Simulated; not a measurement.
# Se2HoZn, r2SCAN: a self-consistent calculation at fixed positions

Program: an electronic-structure code (development build), plane waves with its own PAW datasets. The cell is a known structure type with other elements put in, at an estimated volume. It was generated, and needn't be a real material.

## Input

Lengths are in Å, energies in eV and positions fractional. Keys for the starting density, mixing and convergence are left out.

```yaml
crystal:
  lattice:
    - [1.916565, 3.319586, 0.0]
    - [-1.916565, 3.319586, 0.0]
    - [-1.916565, 1.106526, 7.217844]
  atoms:
    - { symbol: Se, position: [0.23239, 0.53522, 0.69717] }
    - { symbol: Se, position: [0.76761, 0.46478, 0.30283] }
    - { symbol: Ho, position: [0.5, 0.0, 0.5] }
    - { symbol: Zn, position: [0.0, 0.0, 0.0] }
kpoints:
  mp_grid: { grid: [6, 6, 3], shift: [0.0, 0.0, 0.5] }
magnetization:
  spin_polarized: false
scf:
  occupations: { method: fermi_dirac, width: 0.0462 }
  lower_state_search: standard
hamiltonian:
  pseudopotentials: { kind: paw }
  xc: r2scan
basis:
  ecutwfc: 500
```

## Result

- Free energy: -25613.0450 eV per cell, -6403.2612 eV per atom (its zero depends on the PAW datasets)
- Energy extrapolated to zero smearing: -25612.9822 eV per cell
- Valence electrons: 65
- k-points at the start of the run: 34
- Spin: not polarised

Electrons near each atom are the smooth valence density's integral over a sphere (radii in Å: Se 1.40, Ho 1.40, Zn 1.40). The spheres may overlap, only waves up to 11 Å⁻¹ are summed, and the values aren't ionic charges.

| Atom | Electrons |
|---|---|
| Se 1 | 15.26 |
| Se 2 | 15.26 |
| Ho 3 | 19.26 |
| Zn 4 | 10.74 |

Long-wave Fourier components of the smooth valence density, as its integral over the cell times exp(-iG·r), in electrons:

| h k l | d, Å | Re | Im |
|---|---|---|---|
| 0 0 1 | 7.218 | -17.7 | 0.00 |
| 0 0 2 | 3.609 | 5.17 | 0.00 |
| 1 0 0 | 3.281 | -2.98 | 0.00 |
| 1 1 0 | 3.281 | -2.98 | 0.00 |
| 0 1 1 | 3.281 | -2.97 | 0.00 |
| 1 0 -1 | 3.174 | 0.58 | 0.00 |
| 1 1 1 | 3.174 | 0.58 | 0.00 |
| 0 1 0 | 3.174 | 0.58 | 0.00 |
| 1 0 1 | 2.830 | 40.1 | 0.00 |
| 0 1 2 | 2.830 | 40.1 | 0.00 |
| 1 1 -1 | 2.830 | 40.1 | 0.00 |
| 1 0 -2 | 2.635 | 6.02 | 0.00 |
| 1 1 2 | 2.635 | 6.02 | 0.00 |
| 0 1 -1 | 2.635 | 6.02 | 0.00 |

This state isn't known to be the ground state.
